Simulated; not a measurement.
# Ta3Sn3Yb3, PBE: a self-consistent calculation at fixed positions

Program: an electronic-structure code (development build), plane waves with its own PAW datasets. The cell is a known structure type with other elements put in, then strained and with its atoms displaced. It was generated, and needn't be a real material.

## Input

Lengths are in Å, energies in eV and positions fractional. Keys for the starting density, mixing and convergence are left out.

```yaml
crystal:
  lattice:
    - [2.394866, 4.072791, 0.165694]
    - [-2.292799, 4.013862, 0.133933]
    - [0.072064, 0.392513, 10.850664]
  atoms:
    - { symbol: Ta, position: [0.333864, 0.330474, 0.187079] }
    - { symbol: Ta, position: [0.299668, 0.360542, 0.807858] }
    - { symbol: Sn, position: [0.357611, 0.304703, 0.501296] }
    - { symbol: Yb, position: [0.993904, 0.987294, 0.336789] }
    - { symbol: Yb, position: [0.981401, 0.00205, 0.674322] }
    - { symbol: Yb, position: [0.985096, 0.015743, 0.996483] }
    - { symbol: Ta, position: [0.679323, 0.668868, 0.510547] }
    - { symbol: Sn, position: [0.654595, 0.724523, 0.153602] }
    - { symbol: Sn, position: [0.652095, 0.676484, 0.844317] }
kpoints:
  mp_grid: { grid: [5, 5, 2], shift: [0.5, 0.0, 0.0] }
magnetization:
  spin_polarized: false
scf:
  occupations: { method: fermi_dirac }
  lower_state_search: "off"
hamiltonian:
  pseudopotentials: { kind: paw }
  xc: pbe
basis:
  ecutwfc: 420
```

## Result

- Free energy: -89250.8135 eV per cell, -9916.7571 eV per atom (its zero depends on the PAW datasets)
- Energy extrapolated to zero smearing: -89250.5979 eV per cell
- Valence electrons: 153
- k-points at the start of the run: 26
- Spin: not polarised

Electrons near each atom are the smooth valence density's integral over a sphere (radii in Å: Ta 1.40, Sn 1.40, Yb 1.40). The spheres may overlap, only waves up to 11 Å⁻¹ are summed, and the values aren't ionic charges.

| Atom | Electrons |
|---|---|
| Ta 1 | 11.21 |
| Ta 2 | 11.20 |
| Sn 3 | 12.60 |
| Yb 4 | 22.15 |
| Yb 5 | 22.21 |
| Yb 6 | 22.10 |
| Ta 7 | 11.19 |
| Sn 8 | 12.62 |
| Sn 9 | 12.58 |

Long-wave Fourier components of the smooth valence density, as its integral over the cell times exp(-iG·r), in electrons:

| h k l | d, Å | Re | Im |
|---|---|---|---|
| 0 0 1 | 10.828 | -0.91 | 2.47 |
| 0 0 2 | 5.414 | -2.52 | 0.30 |
| 1 0 0 | 4.096 | 28.3 | 5.52 |
| 1 1 0 | 4.034 | 25.2 | 4.64 |
| 0 1 0 | 4.010 | 33.3 | 2.20 |
| 1 0 1 | 3.893 | 0.28 | 5.98 |
| 1 1 1 | 3.874 | 2.79 | -4.58 |
| 0 1 1 | 3.793 | 1.94 | 1.91 |
| 1 0 -1 | 3.772 | 2.25 | 1.96 |
| 0 1 -1 | 3.729 | -0.12 | 7.50 |
| 1 1 -1 | 3.693 | -1.55 | -9.49 |
| 0 0 3 | 3.609 | 3.94 | -1.84 |
| 1 1 2 | 3.354 | 0.78 | 0.54 |
| 1 0 2 | 3.344 | 0.54 | 7.81 |

This state isn't known to be the ground state.
